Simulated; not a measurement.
# Li3Sn3, PBE: a self-consistent calculation at fixed positions

Program: an electronic-structure code (development build), plane waves with its own PAW datasets. The cell is strained, with displaced atoms. It was generated, and needn't be a real material.

## Input

Lengths are in Å, energies in eV and positions fractional. Keys for the starting density, mixing and convergence are left out.

```yaml
crystal:
  lattice:
    - [5.266941, 0.008139, 0.005047]
    - [0.005006, 3.244279, -0.001146]
    - [-1.966962, -0.005751, 7.564894]
  atoms:
    - { symbol: Li, position: [0.296556, 0.430584, 0.325342] }
    - { symbol: Li, position: [0.721481, 0.45244, 0.606781] }
    - { symbol: Sn, position: [0.251942, 0.968682, 0.687924] }
    - { symbol: Sn, position: [0.789898, 0.936252, 0.333544] }
    - { symbol: Li, position: [0.515272, 0.385837, 0.995199] }
    - { symbol: Sn, position: [0.044977, 0.918449, 0.013535] }
kpoints:
  mp_grid: { grid: [4, 6, 3], shift: [0.5, 0.5, 0.0] }
magnetization:
  spin_polarized: false
scf:
  occupations: { method: gaussian, width: 0.0309 }
  lower_state_search: "off"
hamiltonian:
  pseudopotentials: { kind: paw }
  xc: pbe
basis:
  ecutwfc: 420
```

## Result

- Free energy: -18688.2948 eV per cell, -3114.7158 eV per atom (its zero depends on the PAW datasets)
- Energy extrapolated to zero smearing: -18688.2948 eV per cell
- Valence electrons: 51
- k-points at the start of the run: 36
- Spin: not polarised

Electrons near each atom are the smooth valence density's integral over a sphere (radii in Å: Li 1.40, Sn 1.40). The spheres may overlap, only waves up to 11 Å⁻¹ are summed, and the values aren't ionic charges.

| Atom | Electrons |
|---|---|
| Li 1 | 2.62 |
| Li 2 | 2.64 |
| Sn 3 | 12.20 |
| Sn 4 | 12.23 |
| Li 5 | 2.62 |
| Sn 6 | 12.20 |

Long-wave Fourier components of the smooth valence density, as its integral over the cell times exp(-iG·r), in electrons:

| h k l | d, Å | Re | Im |
|---|---|---|---|
| 0 0 1 | 7.567 | 0.81 | -0.97 |
| 1 0 0 | 5.099 | 10.0 | -3.21 |
| 1 0 -1 | 4.826 | -8.20 | -1.68 |
| 1 0 1 | 3.809 | 20.5 | -7.02 |
| 0 0 2 | 3.783 | -0.80 | -0.26 |
| 1 0 -2 | 3.485 | 17.1 | 1.04 |
| 0 1 0 | 3.244 | 19.1 | 6.72 |
| 0 1 -1 | 2.982 | -0.27 | 0.67 |
| 0 1 1 | 2.981 | 2.30 | 1.98 |
| 1 1 0 | 2.741 | 9.44 | 2.95 |
| 1 -1 0 | 2.734 | 10.3 | -8.35 |
| 1 0 2 | 2.728 | -4.18 | 1.45 |
| 1 1 -1 | 2.696 | -7.48 | -0.13 |
| 1 -1 -1 | 2.689 | -9.18 | 0.88 |

This state isn't known to be the ground state.
